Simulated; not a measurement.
# Sb2Na2Ti2O, PBE: a self-consistent calculation at fixed positions

Program: an electronic-structure code (development build), plane waves with its own PAW datasets. The cell is disordered. It was generated, and needn't be a real material.

## Input

Lengths are in Å, energies in eV and positions fractional. Keys for the starting density, mixing and convergence are left out.

```yaml
crystal:
  lattice:
    - [4.685765, -0.766418, -0.881433]
    - [0.235043, 5.448051, 0.841699]
    - [0.044345, 0.697874, 6.064592]
  atoms:
    - { symbol: Sb, position: [0.551336, 0.560814, 0.146784] }
    - { symbol: Sb, position: [0.795257, 0.447984, 0.573655] }
    - { symbol: Na, position: [0.026091, 0.899186, 0.263766] }
    - { symbol: Na, position: [0.326768, 0.284945, 0.813377] }
    - { symbol: Ti, position: [0.57666, 0.948899, 0.565776] }
    - { symbol: Ti, position: [0.101429, 0.760197, 0.836012] }
    - { symbol: O, position: [0.820964, 0.374493, 0.981474] }
kpoints:
  mp_grid: { grid: [4, 4, 3], shift: [0.5, 0.5, 0.5] }
magnetization:
  spin_polarized: false
scf:
  occupations: { method: fermi_dirac }
  lower_state_search: "off"
hamiltonian:
  pseudopotentials: { kind: paw }
  xc: pbe
basis:
  ecutwfc: 420
```

## Result

- Free energy: -21504.4352 eV per cell, -3072.0622 eV per atom (its zero depends on the PAW datasets)
- Energy extrapolated to zero smearing: -21504.2820 eV per cell
- Valence electrons: 78
- k-points at the start of the run: 24
- Spin: not polarised

Electrons near each atom are the smooth valence density's integral over a sphere (radii in Å: Sb 1.40, Na 1.40, Ti 1.40, O 0.95). The spheres may overlap, only waves up to 11 Å⁻¹ are summed, and the values aren't ionic charges.

| Atom | Electrons |
|---|---|
| Sb 1 | 13.21 |
| Sb 2 | 13.31 |
| Na 3 | 8.41 |
| Na 4 | 8.50 |
| Ti 5 | 10.62 |
| Ti 6 | 10.74 |
| O 7 | 5.51 |

Long-wave Fourier components of the smooth valence density, as its integral over the cell times exp(-iG·r), in electrons:

| h k l | d, Å | Re | Im |
|---|---|---|---|
| 0 0 1 | 5.809 | 0.17 | 8.58 |
| 0 1 0 | 5.295 | -12.3 | 6.72 |
| 1 0 0 | 4.716 | -2.25 | 10.5 |
| 0 1 1 | 4.498 | -1.70 | 0.63 |
| 1 0 -1 | 3.991 | -3.25 | -13.6 |
| 1 -1 0 | 3.706 | 1.24 | -17.4 |
| 1 -1 -1 | 3.658 | 7.26 | 13.3 |
| 0 1 -1 | 3.510 | -15.6 | 1.12 |
| 1 0 1 | 3.402 | 6.62 | -8.71 |
| 1 1 0 | 3.363 | 7.64 | -5.47 |
| 1 1 1 | 2.962 | 5.19 | -10.8 |
| 0 0 2 | 2.905 | -2.44 | -7.70 |
| 1 1 -1 | 2.862 | 17.4 | 17.5 |
| 0 1 2 | 2.858 | -4.66 | 1.87 |

This state isn't known to be the ground state.
